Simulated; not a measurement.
# Se2Ca, a composed functional: a self-consistent calculation at fixed positions

Program: an electronic-structure code (development build), plane waves with its own PAW datasets. The cell is a known structure type with other elements put in, then strained and with its atoms displaced. It was generated, and needn't be a real material.

## Input

Lengths are in Å, energies in eV and positions fractional. Keys for the starting density, mixing and convergence are left out.

```yaml
crystal:
  lattice:
    - [-0.052079, 4.565464, -0.028693]
    - [4.61269, -0.052079, 0.057708]
    - [2.213121, 2.290098, -5.284169]
  atoms:
    - { symbol: Se, position: [0.75315, 0.270126, 0.494573] }
    - { symbol: Se, position: [0.235861, 0.762809, 0.502257] }
    - { symbol: Ca, position: [0.010292, 0.964601, 0.007719] }
kpoints:
  mp_grid: { grid: [4, 4, 4], shift: [0.0, 0.5, 0.0] }
magnetization:
  spin_polarized: false
scf:
  occupations: { method: fermi_dirac, width: 0.0131 }
  lower_state_search: "off"
hamiltonian:
  pseudopotentials: { kind: paw }
  xc:
    exchange: { pbe: { weight: 1.0, kappa: 0.841, mu: 0.1653 } }
    correlation: pbesol
basis:
  ecutwfc: 420
```

## Result

- Free energy: -12702.5359 eV per cell, -4234.1786 eV per atom (its zero depends on the PAW datasets)
- Energy extrapolated to zero smearing: -12702.5359 eV per cell
- Valence electrons: 42
- k-points at the start of the run: 32
- Spin: not polarised

Electrons near each atom are the smooth valence density's integral over a sphere (radii in Å: Se 1.40, Ca 1.40). The spheres may overlap, only waves up to 11 Å⁻¹ are summed, and the values aren't ionic charges.

| Atom | Electrons |
|---|---|
| Se 1 | 14.70 |
| Se 2 | 14.70 |
| Ca 3 | 8.18 |

Long-wave Fourier components of the smooth valence density, as its integral over the cell times exp(-iG·r), in electrons:

| h k l | d, Å | Re | Im |
|---|---|---|---|
| 0 0 1 | 5.297 | -20.4 | -0.67 |
| 0 1 0 | 4.267 | 6.20 | 1.61 |
| 1 0 1 | 4.210 | 6.11 | -0.82 |
| 0 1 1 | 4.190 | 6.75 | 1.20 |
| 1 0 0 | 4.173 | 8.27 | -0.40 |
| 1 -1 0 | 3.281 | -17.0 | -4.89 |
| 1 1 1 | 3.208 | -16.7 | 1.99 |
| 0 1 -1 | 2.838 | 6.07 | 1.29 |
| 1 -1 1 | 2.823 | 25.6 | 1.29 |
| 1 0 2 | 2.810 | 5.31 | -0.83 |
| 1 0 -1 | 2.777 | 3.61 | -0.11 |
| 0 1 2 | 2.770 | 5.66 | 0.58 |
| 1 -1 -1 | 2.757 | 25.2 | 1.35 |
| 1 1 0 | 2.755 | 25.4 | -0.58 |

This state isn't known to be the ground state.
